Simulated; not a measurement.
# Pr2Se2Te, RPBE: a self-consistent calculation at fixed positions

Program: an electronic-structure code (development build), plane waves with its own PAW datasets. The cell is a known structure type with other elements put in, at an estimated volume. It was generated, and needn't be a real material.

## Input

Lengths are in Å, energies in eV and positions fractional. Keys for the starting density, mixing and convergence are left out.

```yaml
crystal:
  lattice:
    - [4.75148646, 0.0, 0.0]
    - [-2.37574323, 4.11491103, 0.0]
    - [0.0, 0.0, 7.93054864]
  atoms:
    - { symbol: Pr, position: [0.3333, 0.6667, 0.26589] }
    - { symbol: Pr, position: [0.6667, 0.3333, 0.73411] }
    - { symbol: Se, position: [0.3333, 0.6667, 0.63633] }
    - { symbol: Se, position: [0.6667, 0.3333, 0.36367] }
    - { symbol: Te, position: [0.0, 0.0, 0.0] }
kpoints:
  mp_grid: { grid: [5, 5, 3], shift: [0.0, 0.0, 0.0] }
magnetization:
  spin_polarized: false
scf:
  occupations: { method: fermi_dirac }
  lower_state_search: "off"
hamiltonian:
  pseudopotentials: { kind: paw }
  xc: rpbe
basis:
  ecutwfc: 420
```

## Result

- Free energy: -31835.4236 eV per cell, -6367.0847 eV per atom (its zero depends on the PAW datasets)
- Energy extrapolated to zero smearing: -31834.9133 eV per cell
- Valence electrons: 74
- k-points at the start of the run: 24
- Spin: not polarised

Electrons near each atom are the smooth valence density's integral over a sphere (radii in Å: Pr 1.40, Se 1.40, Te 1.40). The spheres may overlap, only waves up to 11 Å⁻¹ are summed, and the values aren't ionic charges.

| Atom | Electrons |
|---|---|
| Pr 1 | 10.40 |
| Pr 2 | 10.40 |
| Se 3 | 15.18 |
| Se 4 | 15.18 |
| Te 5 | 14.14 |

Long-wave Fourier components of the smooth valence density, as its integral over the cell times exp(-iG·r), in electrons:

| h k l | d, Å | Re | Im |
|---|---|---|---|
| 0 0 1 | 7.931 | -7.29 | 0.00 |
| 0 1 0 | 4.115 | -9.04 | 0.00 |
| 1 0 0 | 4.115 | -9.04 | 0.00 |
| 1 -1 0 | 4.115 | -9.07 | 0.00 |
| 0 0 2 | 3.965 | -7.09 | 0.00 |
| 0 1 1 | 3.652 | 15.9 | 0.00 |
| 0 1 -1 | 3.652 | 23.6 | 0.00 |
| 1 0 1 | 3.652 | 23.6 | 0.00 |
| 1 0 -1 | 3.652 | 15.9 | 0.00 |
| 1 -1 1 | 3.652 | 15.9 | 0.00 |
| 1 -1 -1 | 3.652 | 23.6 | 0.00 |
| 0 1 2 | 2.855 | 31.9 | 0.00 |
| 0 1 -2 | 2.855 | -0.65 | 0.00 |
| 1 0 2 | 2.855 | -0.65 | 0.00 |

This state isn't known to be the ground state.
